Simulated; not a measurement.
# Bi2Cl4Cu2S2, PBE: a self-consistent calculation at fixed positions

Program: an electronic-structure code (development build), plane waves with its own PAW datasets. The cell is strained, with displaced atoms. It was generated, and needn't be a real material.

## Input

Lengths are in Å, energies in eV and positions fractional. Keys for the starting density, mixing and convergence are left out.

```yaml
crystal:
  lattice:
    - [4.127974, -0.077456, -0.057361]
    - [2.188748, -6.459599, 0.09008]
    - [0.124245, 0.159703, -8.425635]
  atoms:
    - { symbol: Bi, position: [0.277317, 0.418044, 0.750762] }
    - { symbol: Bi, position: [0.668402, 0.57814, 0.244595] }
    - { symbol: Cl, position: [0.332297, 0.277445, 0.431909] }
    - { symbol: Cl, position: [0.634755, 0.666164, 0.908584] }
    - { symbol: Cl, position: [0.650989, 0.696317, 0.561651] }
    - { symbol: Cl, position: [0.30847, 0.325773, 0.088736] }
    - { symbol: Cu, position: [0.998628, 0.996607, 0.514666], spin: 1.0 }
    - { symbol: Cu, position: [0.03731, 0.996131, 0.003915], spin: 1.0 }
    - { symbol: S, position: [0.980978, 0.103497, 0.722778] }
    - { symbol: S, position: [0.05022, 0.873537, 0.254537] }
kpoints:
  mp_grid: { grid: [5, 3, 2], shift: [0.5, 0.5, 0.5] }
magnetization:
  spin_polarized: true
scf:
  occupations: { method: methfessel_paxton, width: 0.1093 }
hamiltonian:
  pseudopotentials: { kind: paw }
  xc: pbe
basis:
  ecutwfc: 420
```

## Result

- Free energy: -44169.7974 eV per cell, -4416.9797 eV per atom (its zero depends on the PAW datasets)
- Energy extrapolated to zero smearing: -44169.7974 eV per cell
- Valence electrons: 108
- k-points at the start of the run: 15
- Spin: collinear, with every site's spin moment under 0.01 μB

Electrons near each atom are the smooth valence density's integral over a sphere (radii in Å: Bi 1.40, Cl 1.28, Cu 1.40, S 1.32). The spheres may overlap, only waves up to 11 Å⁻¹ are summed, and the values aren't ionic charges.

| Atom | Electrons |
|---|---|
| Bi 1 | 12.51 |
| Bi 2 | 12.56 |
| Cl 3 | 6.18 |
| Cl 4 | 6.20 |
| Cl 5 | 6.19 |
| Cl 6 | 6.20 |
| Cu 7 | 18.96 |
| Cu 8 | 18.24 |
| S 9 | 5.72 |
| S 10 | 5.34 |

Long-wave Fourier components of the smooth valence density, as its integral over the cell times exp(-iG·r), in electrons:

| h k l | d, Å | Re | Im |
|---|---|---|---|
| 0 0 1 | 8.418 | -1.47 | 1.03 |
| 0 1 0 | 6.414 | 12.2 | 0.65 |
| 0 1 -1 | 5.199 | -10.6 | -0.64 |
| 0 1 1 | 5.010 | 4.58 | 1.80 |
| 0 0 2 | 4.209 | 15.2 | -5.21 |
| 1 1 0 | 3.972 | 24.3 | -5.44 |
| 1 0 0 | 3.882 | 22.5 | -6.51 |
| 1 1 1 | 3.615 | -7.33 | -4.75 |
| 0 1 -2 | 3.583 | 39.9 | 4.12 |
| 1 0 1 | 3.580 | 8.04 | -0.81 |
| 1 1 -1 | 3.569 | 9.15 | -2.55 |
| 1 0 -1 | 3.474 | -9.07 | -7.27 |
| 0 1 2 | 3.459 | 37.1 | -3.29 |
| 0 2 0 | 3.207 | 28.9 | 0.37 |

This state isn't known to be the ground state.
